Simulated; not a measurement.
# Be4Tl2N4, a composed functional: a self-consistent calculation at fixed positions

Program: an electronic-structure code (development build), plane waves with its own PAW datasets. The cell is a known structure type with other elements put in, then strained and with its atoms displaced. It was generated, and needn't be a real material.

## Input

Lengths are in Å, energies in eV and positions fractional. Keys for the starting density, mixing and convergence are left out.

```yaml
crystal:
  lattice:
    - [-2.887917, 2.898896, 3.857012]
    - [2.792242, -2.898467, 3.78547]
    - [2.87227, 2.882819, -3.856692]
  atoms:
    - { symbol: Be, position: [0.82737, 0.421779, 0.276543] }
    - { symbol: Be, position: [0.3924, 0.199343, 0.540235] }
    - { symbol: Be, position: [0.067386, 0.609689, 0.725521] }
    - { symbol: Be, position: [0.638493, 0.866711, 0.530028] }
    - { symbol: Tl, position: [0.244623, 0.244268, 0.95798] }
    - { symbol: Tl, position: [0.738116, 0.764361, 0.975593] }
    - { symbol: "N", position: [0.350676, 0.852407, 0.158017] }
    - { symbol: "N", position: [0.852578, 0.67899, 0.505661] }
    - { symbol: "N", position: [0.651951, 0.163028, 0.843365] }
    - { symbol: "N", position: [0.137704, 0.301357, 0.475869] }
kpoints:
  mp_grid: { grid: [4, 4, 5], shift: [0.0, 0.0, 0.5] }
magnetization:
  spin_polarized: false
scf:
  occupations: { method: fermi_dirac }
  lower_state_search: "off"
hamiltonian:
  pseudopotentials: { kind: paw }
  xc: { exchange: r2scan, correlation: pbe }
basis:
  ecutwfc: 500
```

## Result

- Free energy: -24826.1764 eV per cell, -2482.6176 eV per atom (its zero depends on the PAW datasets)
- Energy extrapolated to zero smearing: -24826.1202 eV per cell
- Valence electrons: 54
- k-points at the start of the run: 42
- Spin: not polarised

Electrons near each atom are the smooth valence density's integral over a sphere (radii in Å: Be 1.31, Tl 1.40, N 1.02). The spheres may overlap, only waves up to 11 Å⁻¹ are summed, and the values aren't ionic charges.

| Atom | Electrons |
|---|---|
| Be 1 | 4.23 |
| Be 2 | 3.28 |
| Be 3 | 3.62 |
| Be 4 | 3.04 |
| Tl 5 | 11.15 |
| Tl 6 | 11.18 |
| N 7 | 4.72 |
| N 8 | 5.35 |
| N 9 | 4.90 |
| N 10 | 4.91 |

Long-wave Fourier components of the smooth valence density, as its integral over the cell times exp(-iG·r), in electrons:

| h k l | d, Å | Re | Im |
|---|---|---|---|
| 1 0 0 | 4.611 | -0.03 | 0.86 |
| 0 1 -1 | 4.610 | 1.19 | -0.07 |
| 1 0 -1 | 4.605 | -3.32 | -0.03 |
| 0 1 0 | 4.496 | 2.00 | -0.47 |
| 1 -1 0 | 4.057 | 12.2 | 0.15 |
| 0 0 1 | 4.035 | 11.5 | 3.57 |
| 1 1 -1 | 3.820 | 2.74 | 3.16 |
| 1 -1 1 | 2.891 | 6.18 | 3.77 |
| 1 -1 -1 | 2.832 | 5.22 | -1.23 |
| 2 0 -1 | 2.807 | -17.6 | 0.66 |
| 1 1 -2 | 2.799 | -14.7 | 4.59 |
| 0 2 -1 | 2.757 | -14.7 | 4.38 |
| 1 1 0 | 2.750 | -17.6 | -0.84 |
| 2 -1 0 | 2.453 | 7.40 | -0.43 |

This state isn't known to be the ground state.
